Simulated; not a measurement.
# Ga2S2O6, PBE with spin-orbit coupling: a self-consistent calculation at fixed positions

Program: an electronic-structure code (development build), plane waves with its own PAW datasets. The cell is a known structure type with other elements put in, at an estimated volume. It was generated, and needn't be a real material.

## Input

Lengths are in Å, energies in eV and positions fractional. Keys for the starting density, mixing and convergence are left out.

```yaml
crystal:
  lattice:
    - [4.232085, 0.0, 0.0]
    - [0.0, 5.009925, 0.0]
    - [-1.682717, 0.0, 5.776895]
  atoms:
    - { symbol: Ga, position: [0.6458, 0.25, 0.2806] }
    - { symbol: Ga, position: [0.3542, 0.75, 0.7194] }
    - { symbol: S, position: [0.0857, 0.75, 0.1756] }
    - { symbol: S, position: [0.9143, 0.25, 0.8244] }
    - { symbol: O, position: [0.7408, 0.75, 0.1409] }
    - { symbol: O, position: [0.2592, 0.25, 0.8591] }
    - { symbol: O, position: [0.1996, 0.527, 0.3269] }
    - { symbol: O, position: [0.8004, 0.027, 0.6731] }
    - { symbol: O, position: [0.8004, 0.473, 0.6731] }
    - { symbol: O, position: [0.1996, 0.973, 0.3269] }
kpoints:
  mp_grid: { grid: [5, 4, 3], shift: [0.0, 0.0, 0.5] }
magnetization:
  noncollinear: true
  spin_orbit: true
scf:
  occupations: { method: fermi_dirac }
hamiltonian:
  pseudopotentials: { kind: paw_fr }
  xc: pbe
basis:
  ecutwfc: 420
```

## Result

- Free energy: -12766.8195 eV per cell, -1276.6820 eV per atom (its zero depends on the PAW datasets)
- Energy extrapolated to zero smearing: -12766.7637 eV per cell
- Valence electrons: 74
- k-points at the start of the run: 24
- Spin: spinor wavefunctions, with every site's spin moment under 0.01 μB

Electrons near each atom are the smooth valence density's integral over a sphere (radii in Å: Ga 1.40, S 1.32, O 0.95). The spheres may overlap, only waves up to 11 Å⁻¹ are summed, and the values aren't ionic charges.

| Atom | Electrons |
|---|---|
| Ga 1 | 11.44 |
| Ga 2 | 11.44 |
| S 3 | 9.69 |
| S 4 | 9.69 |
| O 5 | 6.02 |
| O 6 | 6.02 |
| O 7 | 5.99 |
| O 8 | 5.99 |
| O 9 | 5.99 |
| O 10 | 5.99 |

Long-wave Fourier components of the smooth valence density, as its integral over the cell times exp(-iG·r), in electrons:

| h k l | d, Å | Re | Im |
|---|---|---|---|
| 0 0 1 | 5.777 | -3.44 | 0.00 |
| 1 0 0 | 4.063 | -0.66 | 0.00 |
| 1 0 -1 | 3.872 | -1.78 | 0.00 |
| 0 1 1 | 3.785 | -3.12 | 0.00 |
| 0 1 -1 | 3.785 | 3.12 | 0.00 |
| 1 1 0 | 3.156 | 11.1 | 0.00 |
| 1 -1 0 | 3.156 | -11.1 | 0.00 |
| 1 1 -1 | 3.064 | -23.4 | 0.00 |
| 1 -1 -1 | 3.064 | 23.4 | 0.00 |
| 1 0 1 | 2.957 | 4.78 | 0.00 |
| 0 0 2 | 2.888 | -30.3 | 0.00 |
| 1 0 -2 | 2.744 | -9.70 | 0.00 |
| 1 1 1 | 2.546 | 4.99 | 0.00 |
| 1 -1 1 | 2.546 | -4.99 | 0.00 |

This state isn't known to be the ground state.
